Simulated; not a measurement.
# Tm2Pt2, PBE +U: a self-consistent calculation at fixed positions

Program: an electronic-structure code (development build), plane waves with its own PAW datasets. The cell is a known structure type with other elements put in, at an estimated volume. It was generated, and needn't be a real material.

## Input

Lengths are in Å, energies in eV and positions fractional. Keys for the starting density, mixing and convergence are left out.

```yaml
crystal:
  lattice:
    - [3.70149626, 0.0, 0.0]
    - [1.85074813, -5.39380936, 0.0]
    - [0.0, 0.0, -4.38921778]
  atoms:
    - { symbol: Tm, position: [0.138, 0.724, 0.75], spin: 2.0 }
    - { symbol: Tm, position: [0.862, 0.276, 0.25], spin: -2.0 }
    - { symbol: Pt, position: [0.4111, 0.1778, 0.75], spin: 0.0 }
    - { symbol: Pt, position: [0.5889, 0.8222, 0.25], spin: 0.0 }
kpoints:
  mp_grid: { grid: [5, 4, 4], shift: [0.5, 0.0, 0.5] }
magnetization:
  spin_polarized: true
scf:
  occupations: { method: fermi_dirac, width: 0.0103 }
hamiltonian:
  pseudopotentials: { kind: paw }
  xc: pbe
  hubbard:
    projectors: all-electron-ortho-atomic
    sites: [{ species: Tm, l: f, u_eff: 2.11 }]
basis:
  ecutwfc: 420
```

## Result

- Free energy: -50872.7883 eV per cell, -12718.1971 eV per atom (its zero depends on the PAW datasets)
- Energy extrapolated to zero smearing: -50872.7857 eV per cell
- Valence electrons: 82
- k-points at the start of the run: 40 (the crystal's symmetry wasn't imposed)
- Spin: collinear
- Total spin moment of the cell: about 0.0 μB

Electrons near each atom are the smooth valence density's integral over a sphere (radii in Å: Tm 1.40, Pt 1.40). The spheres may overlap, only waves up to 11 Å⁻¹ are summed, and the values aren't ionic charges. The spin moments are the program's own, from other spheres that don't overlap.

| Atom | Electrons | Spin moment, μB |
|---|---|---|
| Tm 1 | 20.91 | 1.49 |
| Tm 2 | 20.91 | -1.49 |
| Pt 3 | 17.03 | -0.01 |
| Pt 4 | 17.03 | 0.01 |

Long-wave Fourier components of the smooth valence density, as the integral over the cell of the density times exp(-iG·r), in electrons:

| h k l | d, Å | Re | Im |
|---|---|---|---|
| 0 1 0 | 5.394 | 6.90 | 0.00 |
| 1 0 0 | 3.501 | 1.10 | 0.00 |
| 1 1 0 | 3.501 | 1.10 | 0.00 |
| 0 1 1 | 3.404 | -11.4 | 0.00 |
| 0 1 -1 | 3.404 | 11.4 | 0.00 |
| 1 0 1 | 2.737 | 33.2 | 0.00 |
| 1 0 -1 | 2.737 | -33.2 | 0.00 |
| 1 1 1 | 2.737 | -33.2 | 0.00 |
| 1 1 -1 | 2.737 | 33.2 | 0.00 |
| 0 2 0 | 2.697 | -40.1 | 0.00 |
| 1 2 0 | 2.579 | -22.5 | 0.00 |
| 1 -1 0 | 2.579 | -22.5 | 0.00 |
| 0 2 1 | 2.298 | 20.9 | 0.00 |
| 0 2 -1 | 2.298 | -20.9 | 0.00 |

A later search on this cell and these settings reached a lower state, so the state above isn't the ground state. An open f shell has many self-consistent states, and a run often ends in a higher one.
